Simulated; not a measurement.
# Mo4Pt8, a composed functional +U: a self-consistent calculation at fixed positions

Program: an electronic-structure code (development build), plane waves with its own PAW datasets. The cell is strained, with displaced atoms. It was generated, and needn't be a real material.

## Input

Lengths are in Å, energies in eV and positions fractional. Keys for the starting density, mixing and convergence are left out.

```yaml
crystal:
  lattice:
    - [2.782074, -0.011481, 4.001893]
    - [2.656869, -0.036643, -3.914011]
    - [-0.072134, 8.326681, 0.026473]
  atoms:
    - { symbol: Mo, position: [0.982114, 0.938544, 0.975844] }
    - { symbol: Mo, position: [0.989068, 0.492047, 0.474127] }
    - { symbol: Mo, position: [0.513, 0.493035, 0.990149] }
    - { symbol: Mo, position: [0.495159, 0.014823, 0.49692] }
    - { symbol: Pt, position: [0.487736, 0.469737, 0.364946] }
    - { symbol: Pt, position: [0.491251, 0.98267, 0.862194] }
    - { symbol: Pt, position: [0.037492, 0.046571, 0.356989] }
    - { symbol: Pt, position: [0.038755, 0.528346, 0.856001] }
    - { symbol: Pt, position: [0.070082, 0.560049, 0.140474] }
    - { symbol: Pt, position: [0.014438, 0.072397, 0.644592] }
    - { symbol: Pt, position: [0.506708, 0.04676, 0.145353] }
    - { symbol: Pt, position: [0.502327, 0.496223, 0.633922] }
kpoints:
  mp_grid: { grid: [4, 4, 2], shift: [0.0, 0.5, 0.5] }
magnetization:
  spin_polarized: false
scf:
  occupations: { method: fermi_dirac }
  lower_state_search: "off"
hamiltonian:
  pseudopotentials: { kind: paw }
  xc:
    exchange: { pbe: { weight: 1.0, kappa: 0.973, mu: 0.1413 } }
    correlation: { pbe: { weight: 1.0, beta: 0.0595 } }
  hubbard:
    projectors: all-electron-ortho-atomic
    sites: [{ species: Mo, l: d, u_eff: 0.6 }]
basis:
  ecutwfc: 420
```

## Result

- Free energy: -118854.8503 eV per cell, -9904.5709 eV per atom (its zero depends on the PAW datasets)
- Energy extrapolated to zero smearing: -118854.7177 eV per cell
- Valence electrons: 200
- k-points at the start of the run: 16
- Spin: not polarised

Electrons near each atom are the smooth valence density's integral over a sphere (radii in Å: Mo 1.40, Pt 1.40). The spheres may overlap, only waves up to 11 Å⁻¹ are summed, and the values aren't ionic charges.

| Atom | Electrons |
|---|---|
| Mo 1 | 13.24 |
| Mo 2 | 13.10 |
| Mo 3 | 13.05 |
| Mo 4 | 13.04 |
| Pt 5 | 17.76 |
| Pt 6 | 17.50 |
| Pt 7 | 17.55 |
| Pt 8 | 17.61 |
| Pt 9 | 17.45 |
| Pt 10 | 17.40 |
| Pt 11 | 17.39 |
| Pt 12 | 17.54 |

Eigenvalues of the Hubbard occupation matrices (for one spin):

- Mo 1 4d: 0.49 0.49 0.53 0.55 0.61
- Mo 2 4d: 0.49 0.51 0.52 0.56 0.60
- Mo 3 4d: 0.49 0.50 0.51 0.56 0.62
- Mo 4 4d: 0.49 0.50 0.52 0.56 0.62

Long-wave Fourier components of the smooth valence density, as its integral over the cell times exp(-iG·r), in electrons:

| h k l | d, Å | Re | Im |
|---|---|---|---|
| 0 0 1 | 8.326 | -0.88 | 0.16 |
| 1 0 0 | 4.549 | -2.22 | -12.7 |
| 0 1 0 | 4.415 | -2.04 | -6.11 |
| 0 0 2 | 4.163 | 18.1 | 8.01 |
| 1 0 -1 | 4.011 | 3.70 | -2.08 |
| 1 0 1 | 3.974 | -3.03 | 0.12 |
| 1 -1 0 | 3.956 | -0.85 | -2.68 |
| 0 1 -1 | 3.930 | 4.57 | 14.8 |
| 0 1 1 | 3.872 | -1.13 | 16.2 |
| 1 -1 1 | 3.583 | -33.3 | -1.77 |
| 1 -1 -1 | 3.564 | -20.7 | -7.57 |
| 1 0 -2 | 3.088 | -4.21 | 0.36 |
| 0 1 -2 | 3.057 | 0.13 | 2.89 |
| 1 0 2 | 3.055 | -2.07 | 7.99 |

This state isn't known to be the ground state.
